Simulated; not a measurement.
# Ag2Cd4Ga2S8, a composed functional: a self-consistent calculation at fixed positions

Program: an electronic-structure code (development build), plane waves with its own PAW datasets. The cell matches entry 2205826 of the Crystallography Open Database, at 1.042 times its volume per atom.

## Input

Lengths are in Å, energies in eV and positions fractional. Keys for the starting density, mixing and convergence are left out.

```yaml
crystal:
  lattice:
    - [8.251082, 0.0, 0.0]
    - [0.0, 7.03453, 0.0]
    - [0.0, 0.0, 6.691897]
  atoms:
    - { symbol: Ag, position: [0.0, 0.33896, 0.50805] }
    - { symbol: Ag, position: [0.5, 0.66104, 0.00805] }
    - { symbol: Cd, position: [0.25226, 0.82638, 0.51089] }
    - { symbol: Cd, position: [0.24774, 0.17362, 0.01089] }
    - { symbol: Cd, position: [0.74774, 0.82638, 0.51089] }
    - { symbol: Cd, position: [0.75226, 0.17362, 0.01089] }
    - { symbol: Ga, position: [0.5, 0.32571, 0.50781] }
    - { symbol: Ga, position: [0.0, 0.67429, 0.00781] }
    - { symbol: S, position: [0.26431, 0.1725, 0.3949] }
    - { symbol: S, position: [0.23569, 0.8275, 0.8949] }
    - { symbol: S, position: [0.73569, 0.1725, 0.3949] }
    - { symbol: S, position: [0.76431, 0.8275, 0.8949] }
    - { symbol: S, position: [0.0, 0.6778, 0.3619] }
    - { symbol: S, position: [0.5, 0.3222, 0.8619] }
    - { symbol: S, position: [0.5, 0.6394, 0.3949] }
    - { symbol: S, position: [0.0, 0.3606, 0.8949] }
kpoints:
  mp_grid: { grid: [2, 3, 3], shift: [0.0, 0.0, 0.5] }
magnetization:
  spin_polarized: false
scf:
  occupations: { method: fermi_dirac }
  lower_state_search: "off"
hamiltonian:
  pseudopotentials: { kind: paw }
  xc: { exchange: r2scan, correlation: pbesol }
basis:
  ecutwfc: 500
```

## Result

- Free energy: -63204.4989 eV per cell, -3950.2812 eV per atom (its zero depends on the PAW datasets)
- Energy extrapolated to zero smearing: -63204.4989 eV per cell
- Valence electrons: 192
- k-points at the start of the run: 8
- Spin: not polarised

Electrons near each atom are the smooth valence density's integral over a sphere (radii in Å: Ag 1.40, Cd 1.40, Ga 1.40, S 1.32). The spheres may overlap, only waves up to 11 Å⁻¹ are summed, and the values aren't ionic charges.

| Atom | Electrons |
|---|---|
| Ag 1 | 18.01 |
| Ag 2 | 18.01 |
| Cd 3 | 18.68 |
| Cd 4 | 18.68 |
| Cd 5 | 18.68 |
| Cd 6 | 18.68 |
| Ga 7 | 12.07 |
| Ga 8 | 12.07 |
| S 9 | 5.40 |
| S 10 | 5.40 |
| S 11 | 5.40 |
| S 12 | 5.40 |
| S 13 | 5.41 |
| S 14 | 5.41 |
| S 15 | 5.41 |
| S 16 | 5.41 |

Long-wave Fourier components of the smooth valence density, as its integral over the cell times exp(-iG·r), in electrons:

| h k l | d, Å | Re | Im |
|---|---|---|---|
| 0 1 0 | 7.035 | 2.87 | 0.00 |
| 1 1 0 | 5.353 | 0.00 | -6.23 |
| 1 -1 0 | 5.353 | 0.00 | 6.23 |
| 1 0 1 | 5.197 | -6.91 | 0.13 |
| 1 0 -1 | 5.197 | -6.91 | -0.13 |
| 0 1 1 | 4.848 | -1.08 | -11.0 |
| 0 1 -1 | 4.848 | 1.08 | -11.0 |
| 1 1 1 | 4.180 | 5.77 | -0.36 |
| 1 1 -1 | 4.180 | 5.77 | 0.36 |
| 1 -1 1 | 4.180 | 5.77 | -0.36 |
| 1 -1 -1 | 4.180 | 5.77 | 0.36 |
| 2 0 0 | 4.125 | -12.3 | 0.00 |
| 2 1 0 | 3.559 | -64.9 | 0.00 |
| 2 -1 0 | 3.559 | -64.9 | 0.00 |

This state isn't known to be the ground state.
